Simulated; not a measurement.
# Sm2O2Cl2, LDA +U with spin-orbit coupling: a self-consistent calculation at fixed positions

Program: an electronic-structure code (development build), plane waves with its own PAW datasets. The cell matches entry 9009181 of the Crystallography Open Database, at 1.000 times its volume per atom.

## Input

Lengths are in Å, energies in eV and positions fractional. Keys for the starting density, mixing and convergence are left out.

```yaml
crystal:
  lattice:
    - [3.981989, 0.0, 0.0]
    - [0.0, 3.981989, 0.0]
    - [0.0, 0.0, 6.720981]
  atoms:
    - { symbol: Sm, position: [0.0, 0.5, 0.17], spin: 5, spin_axis: [0.0, 0.0, 1.0] }
    - { symbol: Sm, position: [0.5, 0.0, 0.83], spin: 5, spin_axis: [0.0, 0.0, 1.0] }
    - { symbol: O, position: [0.0, 0.0, 0.0] }
    - { symbol: O, position: [0.5, 0.5, 0.0] }
    - { symbol: Cl, position: [0.0, 0.5, 0.63] }
    - { symbol: Cl, position: [0.5, 0.0, 0.37] }
kpoints:
  mp_grid: { grid: [5, 5, 3], shift: [0.0, 0.0, 0.5] }
magnetization:
  noncollinear: true
  spin_orbit: true
scf:
  occupations: { method: gaussian, width: 0.0914 }
hamiltonian:
  pseudopotentials: { kind: paw_fr }
  xc: lda
  hubbard:
    projectors: all-electron-ortho-atomic
    sites: [{ species: Sm, l: f, u_eff: 6.5 }]
basis:
  ecutwfc: 420
```

## Result

- Free energy: -19322.2942 eV per cell, -3220.3824 eV per atom (its zero depends on the PAW datasets)
- Energy extrapolated to zero smearing: -19322.2942 eV per cell
- Valence electrons: 58
- k-points at the start of the run: 75 (the crystal's symmetry wasn't imposed)
- Spin: spinor wavefunctions
- Total spin moment of the cell: about (0.0, 0.0, 8.6) μB

Electrons near each atom are the smooth valence density's integral over a sphere (radii in Å: Sm 1.40, O 0.95, Cl 1.28). The spheres may overlap, only waves up to 11 Å⁻¹ are summed, and the values aren't ionic charges. The spin moments are the program's own, under a smooth weight round each atom that overlaps its neighbours', so an atom can show some of a neighbour's spin and they needn't add up to the total.

| Atom | Electrons | Spin moment (x, y, z), μB |
|---|---|---|
| Sm 1 | 13.65 | -1.61, 1.61, 4.11 |
| Sm 2 | 13.65 | 1.61, -1.61, 4.11 |
| O 3 | 5.72 | 0.00, 0.00, 0.11 |
| O 4 | 5.72 | 0.00, 0.00, 0.11 |
| Cl 5 | 6.21 | 0.00, 0.00, -0.01 |
| Cl 6 | 6.21 | 0.00, 0.00, -0.01 |

Eigenvalues of the Hubbard occupation matrices (spin and orbital together):

- Sm 1 4f: 0.01 0.01 0.01 0.01 0.01 0.01 0.02 0.02 0.03 0.99 0.99 0.99 0.99 0.99
- Sm 2 4f: 0.01 0.01 0.01 0.01 0.01 0.01 0.02 0.02 0.03 0.99 0.99 0.99 0.99 0.99

Long-wave Fourier components of the smooth valence density, as its integral over the cell times exp(-iG·r), in electrons:

| h k l | d, Å | Re | Im |
|---|---|---|---|
| 0 0 1 | 6.721 | 16.3 | 0.00 |
| 0 1 1 | 3.426 | 0.00 | 10.8 |
| 0 1 -1 | 3.426 | 0.00 | -10.8 |
| 1 0 1 | 3.426 | 0.00 | -10.8 |
| 1 0 -1 | 3.426 | 0.00 | 10.8 |
| 0 0 2 | 3.361 | -0.91 | 0.00 |
| 1 1 0 | 2.816 | -13.8 | 0.00 |
| 1 -1 0 | 2.816 | -13.8 | -0.01 |
| 1 1 1 | 2.597 | 4.87 | 0.00 |
| 1 1 -1 | 2.597 | 4.87 | 0.00 |
| 1 -1 1 | 2.597 | 4.87 | 0.00 |
| 1 -1 -1 | 2.597 | 4.87 | 0.00 |
| 0 1 2 | 2.568 | 0.00 | 17.7 |
| 0 1 -2 | 2.568 | 0.00 | -17.7 |

This state isn't known to be the ground state. An open f shell has many self-consistent states, and a run often ends in a higher one.
